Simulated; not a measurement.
# TlPr3, a composed functional: a self-consistent calculation at fixed positions

Program: an electronic-structure code (development build), plane waves with its own PAW datasets. The cell is strained, with displaced atoms. It was generated, and needn't be a real material.

## Input

Lengths are in Å, energies in eV and positions fractional. Keys for the starting density, mixing and convergence are left out.

```yaml
crystal:
  lattice:
    - [5.062703, -0.195982, -0.013573]
    - [-0.195982, 5.03323, 0.044424]
    - [-0.013573, 0.044424, 4.987235]
  atoms:
    - { symbol: Tl, position: [0.997423, 0.983443, 0.98659] }
    - { symbol: Pr, position: [0.986741, 0.488945, 0.515971] }
    - { symbol: Pr, position: [0.512302, 0.992988, 0.489293] }
    - { symbol: Pr, position: [0.539669, 0.486562, 0.004653] }
kpoints:
  mp_grid: { grid: [4, 4, 4], shift: [0.0, 0.0, 0.5] }
magnetization:
  spin_polarized: false
scf:
  occupations: { method: cold, width: 0.0156 }
  lower_state_search: standard
hamiltonian:
  pseudopotentials: { kind: paw }
  xc: { exchange: r2scan, correlation: pbe }
basis:
  ecutwfc: 500
```

## Result

- Free energy: -32296.2227 eV per cell, -8074.0557 eV per atom (its zero depends on the PAW datasets)
- Energy extrapolated to zero smearing: -32296.2225 eV per cell
- Valence electrons: 52
- k-points at the start of the run: 32
- Spin: not polarised

Electrons near each atom are the smooth valence density's integral over a sphere (radii in Å: Tl 1.40, Pr 1.40). The spheres may overlap, only waves up to 11 Å⁻¹ are summed, and the values aren't ionic charges.

| Atom | Electrons |
|---|---|
| Tl 1 | 11.36 |
| Pr 2 | 10.45 |
| Pr 3 | 10.44 |
| Pr 4 | 10.45 |

Long-wave Fourier components of the smooth valence density, as its integral over the cell times exp(-iG·r), in electrons:

| h k l | d, Å | Re | Im |
|---|---|---|---|
| 1 0 0 | 5.051 | 1.24 | 3.99 |
| 0 1 0 | 5.021 | 0.94 | 0.04 |
| 0 0 1 | 4.987 | 0.99 | 0.90 |
| 1 -1 0 | 3.708 | 0.98 | -2.36 |
| 0 1 1 | 3.570 | 1.31 | 0.19 |
| 1 0 -1 | 3.557 | 1.61 | -1.32 |
| 1 0 1 | 3.541 | 1.65 | 2.73 |
| 0 1 -1 | 3.508 | 1.38 | 0.71 |
| 1 1 0 | 3.431 | 1.40 | -0.92 |
| 1 -1 -1 | 2.998 | 23.0 | -3.24 |
| 1 -1 1 | 2.953 | 22.6 | -2.69 |
| 1 1 1 | 2.838 | 21.4 | 0.76 |
| 1 1 -1 | 2.815 | 21.1 | 0.31 |
| 2 0 0 | 2.526 | 17.5 | -1.82 |

This state isn't known to be the ground state.
